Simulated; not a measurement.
# Re4Sr4O2, r2SCAN: a self-consistent calculation at fixed positions

Program: an electronic-structure code (development build), plane waves with its own PAW datasets. The cell is a known structure type with other elements put in, at an estimated volume. It was generated, and needn't be a real material.

## Input

Lengths are in Å, energies in eV and positions fractional. Keys for the starting density, mixing and convergence are left out.

```yaml
crystal:
  lattice:
    - [0.0, 0.0, 5.55447886]
    - [6.35872299, 0.0, 0.0]
    - [3.1793615, 5.55679477, -2.77723943]
  atoms:
    - { symbol: Re, position: [0.84922, 0.29914, 0.69844] }
    - { symbol: Re, position: [0.15078, 0.70086, 0.30156] }
    - { symbol: Re, position: [0.65078, 0.99758, 0.30156] }
    - { symbol: Re, position: [0.34922, 0.00242, 0.69844] }
    - { symbol: Sr, position: [0.59013, 0.58214, 0.18026] }
    - { symbol: Sr, position: [0.40987, 0.41786, 0.81974] }
    - { symbol: Sr, position: [0.90987, 0.7624, 0.81974] }
    - { symbol: Sr, position: [0.09013, 0.2376, 0.18026] }
    - { symbol: O, position: [0.25, 0.5, 0.0] }
    - { symbol: O, position: [0.75, 0.5, 0.0] }
kpoints:
  mp_grid: { grid: [4, 3, 3], shift: [0.0, 0.0, 0.0] }
magnetization:
  spin_polarized: false
scf:
  occupations: { method: fermi_dirac }
  lower_state_search: "off"
hamiltonian:
  pseudopotentials: { kind: paw }
  xc: r2scan
basis:
  ecutwfc: 500
```

## Result

- Free energy: -58856.4803 eV per cell, -5885.6480 eV per atom (its zero depends on the PAW datasets)
- Energy extrapolated to zero smearing: -58856.2132 eV per cell
- Valence electrons: 112
- k-points at the start of the run: 14
- Spin: not polarised

Electrons near each atom are the smooth valence density's integral over a sphere (radii in Å: Re 1.40, Sr 1.40, O 0.95). The spheres may overlap, only waves up to 11 Å⁻¹ are summed, and the values aren't ionic charges.

| Atom | Electrons |
|---|---|
| Re 1 | 13.26 |
| Re 2 | 13.26 |
| Re 3 | 13.26 |
| Re 4 | 13.26 |
| Sr 5 | 8.78 |
| Sr 6 | 8.78 |
| Sr 7 | 8.78 |
| Sr 8 | 8.78 |
| O 9 | 5.98 |
| O 10 | 5.98 |

Long-wave Fourier components of the smooth valence density, as its integral over the cell times exp(-iG·r), in electrons:

| h k l | d, Å | Re | Im |
|---|---|---|---|
| 0 0 1 | 5.557 | 8.36 | 0.00 |
| 0 1 0 | 5.519 | -5.97 | 0.00 |
| 0 1 1 | 5.519 | -5.97 | 0.00 |
| 1 1 1 | 3.342 | 10.6 | 0.00 |
| 1 1 -1 | 3.342 | -10.6 | 0.00 |
| 1 -1 0 | 3.342 | -10.6 | 0.00 |
| 1 -1 -2 | 3.342 | 10.6 | 0.00 |
| 0 1 2 | 3.201 | -28.3 | 0.00 |
| 0 1 -1 | 3.201 | -28.3 | 0.00 |
| 0 2 1 | 3.179 | -11.4 | 0.00 |
| 0 0 2 | 2.778 | -25.6 | 0.00 |
| 2 0 -1 | 2.777 | 38.6 | 0.00 |
| 0 2 0 | 2.760 | 7.34 | 0.00 |
| 0 2 2 | 2.760 | 7.34 | 0.00 |

This state isn't known to be the ground state.
